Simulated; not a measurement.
# O5VYBa2, r2SCAN: a self-consistent calculation at fixed positions

Program: an electronic-structure code (development build), plane waves with its own PAW datasets. The cell is a crystal's, with a point defect. It was generated, and needn't be a real material.

## Input

Lengths are in Å, energies in eV and positions fractional. Keys for the starting density, mixing and convergence are left out.

```yaml
crystal:
  lattice:
    - [-0.040843, 5.844899, -0.07777]
    - [5.833544, -0.040843, 0.08346]
    - [2.837161, 2.957182, -4.144941]
  atoms:
    - { symbol: O, position: [0.309682, 0.268525, 0.953177] }
    - { symbol: O, position: [0.736432, 0.76623, 0.007184] }
    - { symbol: O, position: [0.788061, 0.268367, 0.995059] }
    - { symbol: V, position: [0.528913, 0.533238, 0.959385] }
    - { symbol: O, position: [0.219659, 0.23699, 0.474348] }
    - { symbol: O, position: [0.747937, 0.727058, 0.534515] }
    - { symbol: "Y", position: [0.002097, 0.96881, 0.061827] }
    - { symbol: Ba, position: [0.741762, 0.210723, 0.554214] }
    - { symbol: Ba, position: [0.259749, 0.744876, 0.484988] }
kpoints:
  mp_grid: { grid: [4, 4, 4], shift: [0.0, 0.0, 0.5] }
magnetization:
  spin_polarized: false
scf:
  occupations: { method: fermi_dirac }
  lower_state_search: "off"
hamiltonian:
  pseudopotentials: { kind: paw }
  xc: r2scan
basis:
  ecutwfc: 500
```

## Result

- Free energy: -21559.5188 eV per cell, -2395.5021 eV per atom (its zero depends on the PAW datasets)
- Energy extrapolated to zero smearing: -21559.4395 eV per cell
- Valence electrons: 74
- k-points at the start of the run: 32
- Spin: not polarised

Electrons near each atom are the smooth valence density's integral over a sphere (radii in Å: O 0.95, V 1.40, Y 1.40, Ba 1.40). The spheres may overlap, only waves up to 11 Å⁻¹ are summed, and the values aren't ionic charges.

| Atom | Electrons |
|---|---|
| O 1 | 5.73 |
| O 2 | 5.71 |
| O 3 | 5.65 |
| V 4 | 12.71 |
| O 5 | 5.61 |
| O 6 | 5.87 |
| Y 7 | 9.44 |
| Ba 8 | 7.44 |
| Ba 9 | 7.39 |

Long-wave Fourier components of the smooth valence density, as its integral over the cell times exp(-iG·r), in electrons:

| h k l | d, Å | Re | Im |
|---|---|---|---|
| 1 0 1 | 4.836 | -7.80 | 1.77 |
| 0 1 0 | 4.835 | -2.28 | -1.84 |
| 1 0 0 | 4.718 | -3.40 | 7.46 |
| 0 1 1 | 4.707 | -1.84 | -7.36 |
| 1 -1 0 | 4.155 | 21.5 | 0.65 |
| 0 0 1 | 4.145 | 10.9 | 2.84 |
| 1 1 1 | 4.100 | 10.5 | -1.33 |
| 1 -1 1 | 2.994 | 14.3 | -0.79 |
| 2 0 1 | 2.921 | 14.7 | 1.16 |
| 1 1 0 | 2.917 | 5.90 | -2.53 |
| 0 2 1 | 2.916 | 14.8 | 3.14 |
| 1 1 2 | 2.913 | 5.85 | -5.20 |
| 1 -1 -1 | 2.879 | 13.7 | -1.70 |
| 2 -1 1 | 2.530 | -9.17 | -7.38 |

This state isn't known to be the ground state.
